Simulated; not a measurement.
# Cd6P2Cl6, a composed functional: a self-consistent calculation at fixed positions

Program: an electronic-structure code (development build), plane waves with its own PAW datasets. The cell is a slab in vacuum. It was generated, and needn't be a real material.

## Input

Lengths are in Å, energies in eV and positions fractional. Keys for the starting density, mixing and convergence are left out.

```yaml
crystal:
  lattice:
    - [7.947843, 0.0, 0.0]
    - [-0.026791, 6.922865, 0.0]
    - [0.0, 0.0, 22.89051056]
  atoms:
    - { symbol: Cd, position: [0.36501, 0.473361, 0.58205538] }
    - { symbol: Cd, position: [0.627437, 0.993517, 0.42780843] }
    - { symbol: Cd, position: [0.880429, 0.958885, 0.57817012] }
    - { symbol: Cd, position: [0.134446, 0.00643, 0.42381208] }
    - { symbol: Cd, position: [0.393228, 0.479899, 0.39204441] }
    - { symbol: Cd, position: [0.860026, 0.479445, 0.47562391] }
    - { symbol: P, position: [0.404707, 0.885371, 0.37133292] }
    - { symbol: P, position: [0.884753, 0.141593, 0.48094427] }
    - { symbol: Cl, position: [0.640112, 0.303611, 0.62609365] }
    - { symbol: Cl, position: [0.355723, 0.322548, 0.48888524] }
    - { symbol: Cl, position: [0.121112, 0.278792, 0.62866709] }
    - { symbol: Cl, position: [0.146888, 0.64586, 0.54115438] }
    - { symbol: Cl, position: [0.892533, 0.659173, 0.39286696] }
    - { symbol: Cl, position: [0.627478, 0.67098, 0.53090631] }
kpoints:
  mp_grid: { grid: [3, 3, 1], shift: [0.0, 0.0, 0.0] }
magnetization:
  spin_polarized: false
scf:
  occupations: { method: fermi_dirac, width: 0.0102 }
  lower_state_search: "off"
hamiltonian:
  pseudopotentials: { kind: paw }
  xc: { exchange: r2scan, correlation: pbe }
efield:
  axis: 3
  dipole_correction: true
  amplitude: -0.108
basis:
  ecutwfc: 500
```

## Result

- Free energy: -57633.8791 eV per cell, -4116.7056 eV per atom (its zero depends on the PAW datasets)
- Energy extrapolated to zero smearing: -57633.8791 eV per cell
- Valence electrons: 172
- k-points at the start of the run: 5
- Spin: not polarised

Electrons near each atom are the smooth valence density's integral over a sphere (radii in Å: Cd 1.40, P 1.39, Cl 1.28). The spheres may overlap, only waves up to 11 Å⁻¹ are summed, and the values aren't ionic charges.

| Atom | Electrons |
|---|---|
| Cd 1 | 18.70 |
| Cd 2 | 18.75 |
| Cd 3 | 18.36 |
| Cd 4 | 18.60 |
| Cd 5 | 18.47 |
| Cd 6 | 18.82 |
| P 7 | 4.37 |
| P 8 | 4.58 |
| Cl 9 | 6.18 |
| Cl 10 | 6.31 |
| Cl 11 | 6.20 |
| Cl 12 | 6.30 |
| Cl 13 | 6.30 |
| Cl 14 | 6.23 |

Long-wave Fourier components of the smooth valence density, as the integral over the cell of the density times exp(-iG·r), in electrons:

| h k l | d, Å | Re | Im |
|---|---|---|---|
| 0 0 1 | 22.890 | -149 | -9.91 |
| 0 0 2 | 11.445 | 90.1 | 16.9 |
| 1 0 0 | 7.948 | -1.35 | 0.36 |
| 0 0 3 | 7.630 | -21.6 | -19.2 |
| 1 0 1 | 7.508 | -5.24 | 4.40 |
| 1 0 -1 | 7.508 | 2.42 | -10.6 |
| 0 1 0 | 6.923 | -10.1 | -5.64 |
| 0 1 1 | 6.626 | 17.4 | -3.39 |
| 0 1 -1 | 6.626 | -0.12 | 10.9 |
| 1 0 2 | 6.528 | 12.4 | -0.59 |
| 1 0 -2 | 6.528 | 3.47 | 20.1 |
| 0 1 2 | 5.923 | -15.2 | 13.3 |
| 0 1 -2 | 5.923 | 4.19 | -12.5 |
| 0 0 4 | 5.723 | -31.1 | 16.6 |

This state isn't known to be the ground state.
